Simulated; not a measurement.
# Rh2CaSi2, a composed functional: a self-consistent calculation at fixed positions

Program: an electronic-structure code (development build), plane waves with its own PAW datasets. The cell is a known structure type with other elements put in, at an estimated volume. It was generated, and needn't be a real material.

## Input

Lengths are in Å, energies in eV and positions fractional. Keys for the starting density, mixing and convergence are left out.

```yaml
crystal:
  lattice:
    - [0.0, 4.076384, 0.0]
    - [4.076384, 0.0, 0.0]
    - [2.038192, 2.038192, -5.018581]
  atoms:
    - { symbol: Rh, position: [0.75, 0.25, 0.5] }
    - { symbol: Rh, position: [0.25, 0.75, 0.5] }
    - { symbol: Ca, position: [0.0, 0.0, 0.0] }
    - { symbol: Si, position: [0.375, 0.375, 0.25] }
    - { symbol: Si, position: [0.625, 0.625, 0.75] }
kpoints:
  mp_grid: { grid: [5, 5, 4], shift: [0.5, 0.5, 0.5] }
magnetization:
  spin_polarized: false
scf:
  occupations: { method: fermi_dirac, width: 0.0215 }
  lower_state_search: "off"
hamiltonian:
  pseudopotentials: { kind: paw }
  xc: { exchange: { slater: 0.74, b88: 0.26 }, correlation: pbe }
basis:
  ecutwfc: 420
```

## Result

- Free energy: -15543.3077 eV per cell, -3108.6615 eV per atom (its zero depends on the PAW datasets)
- Energy extrapolated to zero smearing: -15543.3052 eV per cell
- Valence electrons: 52
- k-points at the start of the run: 30
- Spin: not polarised

Electrons near each atom are the smooth valence density's integral over a sphere (radii in Å: Rh 1.40, Ca 1.40, Si 1.40). The spheres may overlap, only waves up to 11 Å⁻¹ are summed, and the values aren't ionic charges.

| Atom | Electrons |
|---|---|
| Rh 1 | 16.52 |
| Rh 2 | 16.52 |
| Ca 3 | 8.52 |
| Si 4 | 3.79 |
| Si 5 | 3.79 |

Long-wave Fourier components of the smooth valence density, as its integral over the cell times exp(-iG·r), in electrons:

| h k l | d, Å | Re | Im |
|---|---|---|---|
| 0 0 1 | 5.019 | -20.8 | 0.00 |
| 0 1 0 | 3.777 | 4.18 | 0.00 |
| 0 1 1 | 3.777 | 4.18 | 0.00 |
| 1 0 0 | 3.777 | 4.18 | 0.00 |
| 1 0 1 | 3.777 | 4.18 | 0.00 |
| 1 1 1 | 2.882 | -13.4 | 0.00 |
| 1 -1 0 | 2.882 | -13.4 | 0.00 |
| 0 1 2 | 2.586 | 5.74 | 0.00 |
| 0 1 -1 | 2.586 | 5.74 | 0.00 |
| 1 0 2 | 2.586 | 5.74 | 0.00 |
| 1 0 -1 | 2.586 | 5.74 | 0.00 |
| 0 0 2 | 2.509 | 21.4 | 0.00 |
| 1 1 0 | 2.499 | 22.5 | 0.00 |
| 1 1 2 | 2.499 | 22.5 | 0.00 |

This state isn't known to be the ground state.
